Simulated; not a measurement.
# OSb6Cr6, PBE: a self-consistent calculation at fixed positions

Program: an electronic-structure code (development build), plane waves with its own PAW datasets. The cell is a known structure type with other elements put in, then strained and with its atoms displaced. It was generated, and needn't be a real material.

## Input

Lengths are in Å, energies in eV and positions fractional. Keys for the starting density, mixing and convergence are left out.

```yaml
crystal:
  lattice:
    - [2.767885, 4.738629, 0.121807]
    - [-2.8115, 4.76381, 0.096627]
    - [0.040404, 0.202359, 8.284493]
  atoms:
    - { symbol: O, position: [0.018404, 0.008394, 0.992517] }
    - { symbol: Sb, position: [0.260874, 0.292051, 0.520032] }
    - { symbol: Sb, position: [0.690203, 0.632671, 0.496213] }
    - { symbol: Sb, position: [0.348741, 0.269253, 0.97324] }
    - { symbol: Sb, position: [0.647357, 0.700835, 0.006013] }
    - { symbol: Sb, position: [0.993101, 0.026273, 0.355332] }
    - { symbol: Sb, position: [0.982982, 0.008858, 0.704842] }
    - { symbol: Cr, position: [0.556794, 0.422599, 0.24291] }
    - { symbol: Cr, position: [0.504393, 0.986628, 0.273003] }
    - { symbol: Cr, position: [0.010465, 0.534996, 0.266627] }
    - { symbol: Cr, position: [0.977396, 0.480062, 0.762517] }
    - { symbol: Cr, position: [0.469583, 0.080665, 0.746574] }
    - { symbol: Cr, position: [0.474907, 0.474131, 0.740541] }
kpoints:
  mp_grid: { grid: [4, 4, 2], shift: [0.5, 0.5, 0.0] }
magnetization:
  spin_polarized: false
scf:
  occupations: { method: methfessel_paxton, width: 0.0337 }
  lower_state_search: "off"
hamiltonian:
  pseudopotentials: { kind: paw }
  xc: pbe
basis:
  ecutwfc: 420
```

## Result

- Free energy: -59727.8392 eV per cell, -4594.4492 eV per atom (its zero depends on the PAW datasets)
- Energy extrapolated to zero smearing: -59727.8387 eV per cell
- Valence electrons: 180
- k-points at the start of the run: 16
- Spin: not polarised

Electrons near each atom are the smooth valence density's integral over a sphere (radii in Å: O 0.95, Sb 1.40, Cr 1.40). The spheres may overlap, only waves up to 11 Å⁻¹ are summed, and the values aren't ionic charges.

| Atom | Electrons |
|---|---|
| O 1 | 5.38 |
| Sb 2 | 13.75 |
| Sb 3 | 13.52 |
| Sb 4 | 13.67 |
| Sb 5 | 13.29 |
| Sb 6 | 13.27 |
| Sb 7 | 13.24 |
| Cr 8 | 13.41 |
| Cr 9 | 13.64 |
| Cr 10 | 13.58 |
| Cr 11 | 13.87 |
| Cr 12 | 14.60 |
| Cr 13 | 13.82 |

Long-wave Fourier components of the smooth valence density, as its integral over the cell times exp(-iG·r), in electrons:

| h k l | d, Å | Re | Im |
|---|---|---|---|
| 0 0 1 | 8.277 | -9.28 | 5.98 |
| 0 1 0 | 4.830 | -10.4 | -17.2 |
| 1 0 0 | 4.790 | -12.7 | 1.42 |
| 1 1 0 | 4.747 | -25.8 | -1.59 |
| 1 0 1 | 4.205 | -2.49 | 0.54 |
| 1 1 1 | 4.205 | -5.92 | 3.45 |
| 0 1 1 | 4.201 | 9.65 | 1.89 |
| 0 1 -1 | 4.143 | -10.1 | 3.33 |
| 0 0 2 | 4.139 | -29.8 | 10.3 |
| 1 0 -1 | 4.089 | -19.4 | -0.78 |
| 1 1 -1 | 4.036 | 2.24 | 4.07 |
| 1 1 2 | 3.196 | -11.0 | -18.4 |
| 1 0 2 | 3.183 | -1.05 | 3.66 |
| 0 1 2 | 3.167 | 2.45 | 13.5 |

This state isn't known to be the ground state.
